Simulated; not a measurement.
# P2ZrH2O6, PBE: a self-consistent calculation at fixed positions

Program: an electronic-structure code (development build), plane waves with its own PAW datasets. The cell is a slab in vacuum. It was generated, and needn't be a real material.

## Input

Lengths are in Å, energies in eV and positions fractional. Keys for the starting density, mixing and convergence are left out.

```yaml
crystal:
  lattice:
    - [5.531196, 0.0, 0.0]
    - [0.011973, 5.732136, 0.0]
    - [0.0, 0.0, 12.872636]
  atoms:
    - { symbol: P, position: [0.54617, 0.317146, 0.096427] }
    - { symbol: P, position: [0.048276, 0.706252, 0.220483] }
    - { symbol: Zr, position: [0.534837, 0.006886, 0.343026] }
    - { symbol: H, position: [0.546708, 0.567305, 0.092006] }
    - { symbol: H, position: [0.061847, 0.448984, 0.210071] }
    - { symbol: O, position: [0.78152, 0.211999, 0.032147] }
    - { symbol: O, position: [0.297878, 0.206099, 0.038208] }
    - { symbol: O, position: [0.54356, 0.211991, 0.201153] }
    - { symbol: O, position: [0.835651, 0.794777, 0.274264] }
    - { symbol: O, position: [0.280532, 0.788165, 0.273397] }
    - { symbol: O, position: [0.037396, 0.789335, 0.099685] }
kpoints:
  mp_grid: { grid: [3, 3, 1], shift: [0.0, 0.5, 0.0] }
magnetization:
  spin_polarized: false
scf:
  occupations: { method: fermi_dirac }
  lower_state_search: "off"
hamiltonian:
  pseudopotentials: { kind: paw }
  xc: pbe
basis:
  ecutwfc: 420
```

## Result

- Free energy: -9126.8515 eV per cell, -829.7138 eV per atom (its zero depends on the PAW datasets)
- Energy extrapolated to zero smearing: -9126.6900 eV per cell
- Valence electrons: 60
- k-points at the start of the run: 5
- Spin: not polarised

Electrons near each atom are the smooth valence density's integral over a sphere (radii in Å: P 1.39, Zr 1.40, H 0.66, O 0.95). The spheres may overlap, only waves up to 11 Å⁻¹ are summed, and the values aren't ionic charges.

| Atom | Electrons |
|---|---|
| P 1 | 7.72 |
| P 2 | 8.65 |
| Zr 3 | 9.82 |
| H 4 | 0.72 |
| H 5 | 0.70 |
| O 6 | 5.54 |
| O 7 | 5.50 |
| O 8 | 5.91 |
| O 9 | 5.94 |
| O 10 | 5.88 |
| O 11 | 5.61 |

Long-wave Fourier components of the smooth valence density, as its integral over the cell times exp(-iG·r), in electrons:

| h k l | d, Å | Re | Im |
|---|---|---|---|
| 0 0 1 | 12.873 | 16.4 | -41.4 |
| 0 0 2 | 6.436 | -9.87 | -7.53 |
| 0 1 0 | 5.732 | 13.6 | -0.06 |
| 1 0 0 | 5.531 | -7.43 | 1.45 |
| 0 1 1 | 5.236 | 4.36 | -20.7 |
| 0 1 -1 | 5.236 | -10.5 | -0.71 |
| 1 0 1 | 5.082 | 5.13 | 5.17 |
| 1 0 -1 | 5.082 | 3.49 | -6.50 |
| 0 0 3 | 4.291 | 12.1 | -0.49 |
| 0 1 2 | 4.281 | -9.61 | -8.77 |
| 0 1 -2 | 4.281 | 3.11 | -23.2 |
| 1 0 2 | 4.195 | 1.05 | -6.34 |
| 1 0 -2 | 4.195 | 4.15 | 6.31 |
| 1 1 0 | 3.984 | -2.14 | 17.6 |

This state isn't known to be the ground state.
